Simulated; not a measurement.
# SbNaF6, HSE06: a self-consistent calculation at fixed positions

Program: an electronic-structure code (development build), plane waves with its own PAW datasets. The cell is a known structure type with other elements put in, then strained and with its atoms displaced. It was generated, and needn't be a real material.

## Input

Lengths are in Å, energies in eV and positions fractional. Keys for the starting density, mixing and convergence are left out.

```yaml
crystal:
  lattice:
    - [3.655097, 2.117029, 2.576571]
    - [-3.657224, 2.158914, 2.54423]
    - [0.03521, -4.234653, 2.525436]
  atoms:
    - { symbol: Sb, position: [0.005591, 0.003363, 0.001561] }
    - { symbol: Na, position: [0.491541, 0.482096, 0.471296] }
    - { symbol: F, position: [0.724041, 0.783968, 0.105222] }
    - { symbol: F, position: [0.097497, 0.705382, 0.805559] }
    - { symbol: F, position: [0.779906, 0.109404, 0.727072] }
    - { symbol: F, position: [0.288007, 0.22731, 0.914884] }
    - { symbol: F, position: [0.89442, 0.310254, 0.24204] }
    - { symbol: F, position: [0.188987, 0.916797, 0.276364] }
kpoints:
  mp_grid: { grid: [2, 2, 2], shift: [0, 0, 0] }
magnetization:
  spin_polarized: false
scf:
  occupations: { method: gaussian, width: 0.0394 }
hamiltonian:
  pseudopotentials: { kind: paw }
  xc: hse06
basis:
  ecutwfc: 420
```

## Result

The hybrid ran on the mesh above. Its free energy and density were then corrected to a 4×4×4 mesh, by adding the change that a PBE run showed between the two meshes.

- Free energy: -12825.7752 eV per cell, -1603.2219 eV per atom (its zero depends on the PAW datasets)
- Valence electrons: 66
- k-points at the start of the run: 8
- Spin: not polarised

Electrons near each atom are the smooth valence density's integral over a sphere (radii in Å: Sb 1.40, Na 1.40, F 0.96). The spheres may overlap, only waves up to 11 Å⁻¹ are summed, and the values aren't ionic charges.

| Atom | Electrons |
|---|---|
| Sb 1 | 15.57 |
| Na 2 | 8.04 |
| F 3 | 6.83 |
| F 4 | 6.85 |
| F 5 | 6.82 |
| F 6 | 6.83 |
| F 7 | 6.77 |
| F 8 | 6.95 |

Long-wave Fourier components of the smooth valence density, as its integral over the cell times exp(-iG·r), in electrons:

| h k l | d, Å | Re | Im |
|---|---|---|---|
| 1 0 0 | 4.899 | 15.3 | 0.00 |
| 0 1 0 | 4.890 | 12.5 | -1.88 |
| 0 0 1 | 4.869 | 15.2 | -2.57 |
| 0 1 -1 | 3.692 | 14.1 | 0.92 |
| 1 -1 0 | 3.656 | 14.4 | -1.98 |
| 1 0 -1 | 3.655 | 14.0 | -1.05 |
| 1 1 0 | 3.294 | 16.9 | 1.49 |
| 1 0 1 | 3.282 | 17.4 | -1.33 |
| 0 1 1 | 3.251 | 17.5 | 2.72 |
| 1 1 -1 | 2.952 | 9.32 | 1.29 |
| 1 -1 1 | 2.944 | 7.33 | -3.68 |
| 1 -1 -1 | 2.903 | 11.0 | 2.17 |
| 1 1 1 | 2.549 | -22.5 | -0.02 |
| 2 0 0 | 2.449 | -0.66 | -0.66 |

This state isn't known to be the ground state.
